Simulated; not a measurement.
# HoSn3, PBE: a self-consistent calculation at fixed positions

Program: an electronic-structure code (development build), plane waves with its own PAW datasets. The cell is a known structure type with other elements put in, then strained and with its atoms displaced. It was generated, and needn't be a real material.

## Input

Lengths are in Å, energies in eV and positions fractional. Keys for the starting density, mixing and convergence are left out.

```yaml
crystal:
  lattice:
    - [4.657805, 0.076553, -0.037671]
    - [0.076553, 4.444997, 0.02768]
    - [-0.037671, 0.02768, 4.640546]
  atoms:
    - { symbol: Ho, position: [0.019318, 0.95961, 0.994595], spin: 4.0 }
    - { symbol: Sn, position: [0.98914, 0.565522, 0.487962] }
    - { symbol: Sn, position: [0.522797, 0.9829, 0.505532] }
    - { symbol: Sn, position: [0.525818, 0.495134, 0.895836] }
kpoints:
  mp_grid: { grid: [4, 4, 4], shift: [0.5, 0.0, 0.5] }
magnetization:
  spin_polarized: true
scf:
  occupations: { method: fermi_dirac, width: 0.026 }
hamiltonian:
  pseudopotentials: { kind: paw }
  xc: pbe
basis:
  ecutwfc: 420
```

## Result

- Free energy: -29392.6318 eV per cell, -7348.1580 eV per atom (its zero depends on the PAW datasets)
- Energy extrapolated to zero smearing: -29392.6274 eV per cell
- Valence electrons: 63
- k-points at the start of the run: 32
- Spin: collinear
- Total spin moment of the cell: about 3.3 μB

Electrons near each atom are the smooth valence density's integral over a sphere (radii in Å: Ho 1.40, Sn 1.40). The spheres may overlap, only waves up to 11 Å⁻¹ are summed, and the values aren't ionic charges. The spin moments are the program's own, from other spheres that don't overlap.

| Atom | Electrons | Spin moment, μB |
|---|---|---|
| Ho 1 | 19.02 | 3.40 |
| Sn 2 | 12.41 | -0.01 |
| Sn 3 | 12.39 | 0.00 |
| Sn 4 | 12.38 | -0.01 |

Long-wave Fourier components of the smooth valence density, as its integral over the cell times exp(-iG·r), in electrons:

| h k l | d, Å | Re | Im |
|---|---|---|---|
| 1 0 0 | 4.655 | 6.25 | 1.98 |
| 0 0 1 | 4.640 | 3.93 | 6.69 |
| 0 1 0 | 4.443 | 6.34 | 9.29 |
| 1 0 -1 | 3.314 | 8.13 | 3.32 |
| 1 1 0 | 3.270 | 5.83 | 4.06 |
| 1 0 1 | 3.260 | 6.45 | -8.14 |
| 0 1 1 | 3.229 | 6.36 | -4.90 |
| 0 1 -1 | 3.189 | 5.80 | 2.88 |
| 1 -1 0 | 3.161 | 5.51 | -8.62 |
| 1 1 -1 | 2.676 | 31.6 | -6.94 |
| 1 1 1 | 2.670 | 32.9 | 3.29 |
| 1 -1 -1 | 2.637 | 29.7 | -9.00 |
| 1 -1 1 | 2.588 | 30.5 | 0.83 |
| 2 0 0 | 2.328 | 29.0 | -5.56 |

This state isn't known to be the ground state. An open f shell has many self-consistent states, and a run often ends in a higher one.
